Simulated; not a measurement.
# P6Sr2, r2SCAN: a self-consistent calculation at fixed positions

Program: an electronic-structure code (development build), plane waves with its own PAW datasets. The cell is strained, with displaced atoms. It was generated, and needn't be a real material.

## Input

Lengths are in Å, energies in eV and positions fractional. Keys for the starting density, mixing and convergence are left out.

```yaml
crystal:
  lattice:
    - [4.646076, 3.682156, 0.012911]
    - [4.533109, -3.539567, 0.091246]
    - [2.200348, 0.091206, -5.294379]
  atoms:
    - { symbol: P, position: [0.024293, 0.030464, 0.698393] }
    - { symbol: P, position: [0.984069, 0.965175, 0.251982] }
    - { symbol: Sr, position: [0.384243, 0.308527, 0.863133] }
    - { symbol: Sr, position: [0.681905, 0.65405, 0.136785] }
    - { symbol: P, position: [0.35201, 0.868862, 0.743331] }
    - { symbol: P, position: [0.115181, 0.627886, 0.308114] }
    - { symbol: P, position: [0.636981, 0.121125, 0.337706] }
    - { symbol: P, position: [0.862841, 0.461694, 0.65658] }
kpoints:
  mp_grid: { grid: [3, 4, 4], shift: [0.5, 0.0, 0.5] }
magnetization:
  spin_polarized: false
scf:
  occupations: { method: cold, width: 0.0639 }
  lower_state_search: "off"
hamiltonian:
  pseudopotentials: { kind: paw }
  xc: r2scan
basis:
  ecutwfc: 500
```

## Result

- Free energy: -11668.5661 eV per cell, -1458.5708 eV per atom (its zero depends on the PAW datasets)
- Energy extrapolated to zero smearing: -11668.5661 eV per cell
- Valence electrons: 50
- k-points at the start of the run: 24
- Spin: not polarised

Electrons near each atom are the smooth valence density's integral over a sphere (radii in Å: P 1.39, Sr 1.40). The spheres may overlap, only waves up to 11 Å⁻¹ are summed, and the values aren't ionic charges.

| Atom | Electrons |
|---|---|
| P 1 | 4.70 |
| P 2 | 5.24 |
| Sr 3 | 8.06 |
| Sr 4 | 8.07 |
| P 5 | 4.73 |
| P 6 | 5.10 |
| P 7 | 4.73 |
| P 8 | 4.58 |

Long-wave Fourier components of the smooth valence density, as the integral over the cell of the density times exp(-iG·r), in electrons:

| h k l | d, Å | Re | Im |
|---|---|---|---|
| 1 0 0 | 5.563 | -0.84 | 1.90 |
| 0 1 0 | 5.451 | -0.68 | 1.23 |
| 0 0 1 | 5.318 | 3.07 | -0.01 |
| 1 0 1 | 4.469 | 2.47 | -3.00 |
| 0 1 1 | 4.316 | 4.66 | 0.92 |
| 1 1 0 | 4.258 | -0.60 | 0.78 |
| 1 1 1 | 4.167 | -0.21 | -0.34 |
| 1 -1 0 | 3.609 | 5.87 | -5.49 |
| 0 1 -1 | 3.443 | -10.0 | -0.23 |
| 1 0 -1 | 3.424 | -12.6 | 1.61 |
| 1 -1 1 | 3.017 | 9.47 | -1.54 |
| 1 -1 -1 | 2.956 | 5.62 | -1.15 |
| 1 1 -1 | 2.846 | -3.49 | -0.24 |
| 2 1 1 | 2.816 | 7.91 | -1.82 |

This state isn't known to be the ground state.
